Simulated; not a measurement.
# Ag2Hg2P2S6Sb, r2SCAN: a self-consistent calculation at fixed positions

Program: an electronic-structure code (development build), plane waves with its own PAW datasets. The cell is a crystal's, with a point defect. It was generated, and needn't be a real material.

## Input

Lengths are in Å, energies in eV and positions fractional. Keys for the starting density, mixing and convergence are left out.

```yaml
crystal:
  lattice:
    - [-7.859123, -0.008283, -0.058895]
    - [-1.418492, -5.800788, 3.099362]
    - [-1.406403, 5.83734, 3.173643]
  atoms:
    - { symbol: Ag, position: [0.745431, 0.990623, 0.027635] }
    - { symbol: Ag, position: [0.236725, 0.041364, 0.981783] }
    - { symbol: Hg, position: [0.205254, 0.705869, 0.34904] }
    - { symbol: Hg, position: [0.711502, 0.334193, 0.701506] }
    - { symbol: P, position: [0.703608, 0.685535, 0.391958] }
    - { symbol: P, position: [0.213701, 0.356851, 0.651728] }
    - { symbol: S, position: [0.587938, 0.414666, 0.440419] }
    - { symbol: S, position: [0.072967, 0.439849, 0.435607] }
    - { symbol: S, position: [0.025071, 0.193246, 0.751294] }
    - { symbol: S, position: [0.503878, 0.758278, 0.191344] }
    - { symbol: S, position: [0.567539, 0.039674, 0.780302] }
    - { symbol: S, position: [0.059982, 0.761331, 0.026845] }
    - { symbol: Sb, position: [0.910563, 0.283467, 0.19793] }
kpoints:
  mp_grid: { grid: [3, 3, 3], shift: [0.0, 0.0, 0.0] }
magnetization:
  spin_polarized: false
scf:
  occupations: { method: fermi_dirac }
  lower_state_search: "off"
hamiltonian:
  pseudopotentials: { kind: paw }
  xc: r2scan
basis:
  ecutwfc: 500
```

## Result

- Free energy: -56310.9697 eV per cell, -4331.6131 eV per atom (its zero depends on the PAW datasets)
- Energy extrapolated to zero smearing: -56310.8918 eV per cell
- Valence electrons: 139
- k-points at the start of the run: 14
- Spin: not polarised

Electrons near each atom are the smooth valence density's integral over a sphere (radii in Å: Ag 1.40, Hg 1.40, P 1.39, S 1.32, Sb 1.40). The spheres may overlap, only waves up to 11 Å⁻¹ are summed, and the values aren't ionic charges.

| Atom | Electrons |
|---|---|
| Ag 1 | 18.12 |
| Ag 2 | 18.10 |
| Hg 3 | 18.55 |
| Hg 4 | 18.60 |
| P 5 | 4.54 |
| P 6 | 4.43 |
| S 7 | 5.45 |
| S 8 | 5.61 |
| S 9 | 5.37 |
| S 10 | 5.19 |
| S 11 | 5.29 |
| S 12 | 5.21 |
| Sb 13 | 13.69 |

Long-wave Fourier components of the smooth valence density, as its integral over the cell times exp(-iG·r), in electrons:

| h k l | d, Å | Re | Im |
|---|---|---|---|
| 1 0 0 | 7.190 | 12.9 | 7.25 |
| 0 1 -1 | 5.819 | 18.1 | -8.58 |
| 0 0 1 | 5.565 | 15.6 | -9.10 |
| 0 1 0 | 5.507 | 11.5 | -13.5 |
| 1 0 1 | 5.427 | -9.65 | -7.94 |
| 1 1 0 | 5.399 | 23.7 | -9.66 |
| 1 1 -1 | 4.539 | -12.3 | -0.51 |
| 1 -1 1 | 4.508 | 30.4 | 12.5 |
| 1 0 -1 | 3.799 | 17.0 | 15.0 |
| 1 -1 0 | 3.771 | -26.6 | 2.90 |
| 2 0 1 | 3.669 | -2.11 | 4.68 |
| 2 1 0 | 3.668 | -7.61 | 2.05 |
| 2 0 0 | 3.595 | -37.5 | -22.1 |
| 1 1 1 | 3.437 | -8.06 | -6.04 |

This state isn't known to be the ground state.
